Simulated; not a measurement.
# BaF6Mn, PBE with spin-orbit coupling: a self-consistent calculation at fixed positions

Program: an electronic-structure code (development build), plane waves with its own PAW datasets. The cell is a known structure type with other elements put in, at an estimated volume. It was generated, and needn't be a real material.

## Input

Lengths are in Å, energies in eV and positions fractional. Keys for the starting density, mixing and convergence are left out.

```yaml
crystal:
  lattice:
    - [3.630419, 2.096022, 2.357196]
    - [-3.630419, 2.096022, 2.357196]
    - [0.0, -4.192044, 2.357196]
  atoms:
    - { symbol: Ba, position: [0.5, 0.5, 0.5] }
    - { symbol: F, position: [0.26, 0.897, 0.26] }
    - { symbol: F, position: [0.26, 0.26, 0.897] }
    - { symbol: F, position: [0.897, 0.26, 0.26] }
    - { symbol: F, position: [0.74, 0.103, 0.74] }
    - { symbol: F, position: [0.103, 0.74, 0.74] }
    - { symbol: F, position: [0.74, 0.74, 0.103] }
    - { symbol: Mn, position: [0.0, 0.0, 0.0], spin: 4.5, spin_axis: [0.0, -0.87165, 0.49013] }
kpoints:
  mp_grid: { grid: [4, 4, 4], shift: [0.0, 0.0, 0.0] }
magnetization:
  noncollinear: true
  spin_orbit: true
scf:
  occupations: { method: fermi_dirac, width: 0.0342 }
hamiltonian:
  pseudopotentials: { kind: paw_fr }
  xc: pbe
basis:
  ecutwfc: 420
```

## Result

- Free energy: -14710.7779 eV per cell, -1838.8472 eV per atom (its zero depends on the PAW datasets)
- Energy extrapolated to zero smearing: -14710.7779 eV per cell
- Valence electrons: 67
- k-points at the start of the run: 24
- Spin: spinor wavefunctions
- Total spin moment of the cell: about (0.0, -0.4, 3.0) μB

Electrons near each atom are the smooth valence density's integral over a sphere (radii in Å: Ba 1.40, F 0.96, Mn 1.40). The spheres may overlap, only waves up to 11 Å⁻¹ are summed, and the values aren't ionic charges. The spin moments are the program's own, under a smooth weight round each atom that overlaps its neighbours', so an atom can show some of a neighbour's spin and they needn't add up to the total.

| Atom | Electrons | Spin moment (x, y, z), μB |
|---|---|---|
| Ba 1 | 7.32 | 0.00, 0.00, 0.00 |
| F 2 | 6.72 | 0.00, -0.03, 0.24 |
| F 3 | 6.72 | 0.00, -0.03, 0.24 |
| F 4 | 6.72 | 0.00, -0.03, 0.24 |
| F 5 | 6.72 | 0.00, -0.03, 0.24 |
| F 6 | 6.72 | 0.00, -0.03, 0.24 |
| F 7 | 6.72 | 0.00, -0.03, 0.24 |
| Mn 8 | 16.55 | 0.00, -0.34, 2.51 |

Long-wave Fourier components of the smooth valence density, as its integral over the cell times exp(-iG·r), in electrons:

| h k l | d, Å | Re | Im |
|---|---|---|---|
| 0 1 0 | 4.699 | 14.8 | 0.00 |
| 1 0 0 | 4.699 | 14.8 | 0.00 |
| 0 0 1 | 4.699 | 14.8 | 0.00 |
| 1 -1 0 | 3.630 | 12.1 | 0.00 |
| 0 1 -1 | 3.630 | 12.1 | 0.00 |
| 1 0 -1 | 3.630 | 12.1 | 0.00 |
| 0 1 1 | 3.082 | 15.1 | 0.00 |
| 1 0 1 | 3.082 | 15.1 | 0.00 |
| 1 1 0 | 3.082 | 15.1 | 0.00 |
| 1 -1 1 | 2.873 | 16.0 | 0.00 |
| 1 -1 -1 | 2.873 | 16.0 | 0.00 |
| 1 1 -1 | 2.873 | 16.0 | 0.00 |
| 1 1 1 | 2.357 | -17.6 | 0.00 |
| 0 2 0 | 2.349 | -5.40 | 0.00 |

This state isn't known to be the ground state.
